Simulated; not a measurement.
# Ag2Ga2Y, a composed functional: a self-consistent calculation at fixed positions

Program: an electronic-structure code (development build), plane waves with its own PAW datasets. The cell is a known structure type with other elements put in, then strained and with its atoms displaced. It was generated, and needn't be a real material.

## Input

Lengths are in Å, energies in eV and positions fractional. Keys for the starting density, mixing and convergence are left out.

```yaml
crystal:
  lattice:
    - [-0.032584, 4.35269, -0.007408]
    - [4.337653, -0.032584, -0.019817]
    - [2.177081, 2.169229, -5.351471]
  atoms:
    - { symbol: Ag, position: [0.722515, 0.274778, 0.461891] }
    - { symbol: Ag, position: [0.225135, 0.693897, 0.585711] }
    - { symbol: Ga, position: [0.412313, 0.405178, 0.271116] }
    - { symbol: Ga, position: [0.654098, 0.673814, 0.720659] }
    - { symbol: "Y", position: [0.076807, 0.025488, 0.982] }
kpoints:
  mp_grid: { grid: [3, 3, 2], shift: [0, 0, 0] }
magnetization:
  spin_polarized: false
scf:
  occupations: { method: fermi_dirac, width: 0.0481 }
hamiltonian:
  pseudopotentials: { kind: paw }
  xc:
    exchange: pbe
    correlation: pbe
    exx: { coeff: 0.298, omega: 0.307 }
basis:
  ecutwfc: 420
```

## Result

The hybrid ran on the mesh above. Its free energy and density were then corrected to a 5×5×4 mesh, by adding the change that a PBE run showed between the two meshes.

- Free energy: -26606.8312 eV per cell, -5321.3662 eV per atom (its zero depends on the PAW datasets)
- Valence electrons: 75
- k-points at the start of the run: 10
- Spin: not polarised

Electrons near each atom are the smooth valence density's integral over a sphere (radii in Å: Ag 1.40, Ga 1.40, Y 1.40). The spheres may overlap, only waves up to 11 Å⁻¹ are summed, and the values aren't ionic charges.

| Atom | Electrons |
|---|---|
| Ag 1 | 18.55 |
| Ag 2 | 18.47 |
| Ga 3 | 12.54 |
| Ga 4 | 12.42 |
| Y 5 | 8.65 |

Long-wave Fourier components of the smooth valence density, as its integral over the cell times exp(-iG·r), in electrons:

| h k l | d, Å | Re | Im |
|---|---|---|---|
| 0 0 1 | 5.338 | -25.6 | 5.43 |
| 1 0 1 | 4.035 | 6.44 | -0.18 |
| 0 1 1 | 4.031 | -10.1 | 2.80 |
| 1 0 0 | 4.025 | -8.98 | -0.11 |
| 0 1 0 | 4.005 | -14.2 | 1.58 |
| 1 -1 0 | 3.095 | -1.52 | -2.62 |
| 1 1 1 | 3.049 | -4.15 | -13.2 |
| 0 1 2 | 2.764 | 30.9 | -4.97 |
| 1 0 2 | 2.760 | 3.33 | -1.41 |
| 1 0 -1 | 2.750 | 8.82 | -8.54 |
| 0 1 -1 | 2.739 | 32.0 | -1.71 |
| 1 -1 -1 | 2.683 | 25.1 | 3.01 |
| 1 -1 1 | 2.673 | 18.5 | -2.67 |
| 0 0 2 | 2.669 | 3.76 | -4.63 |

This state isn't known to be the ground state.
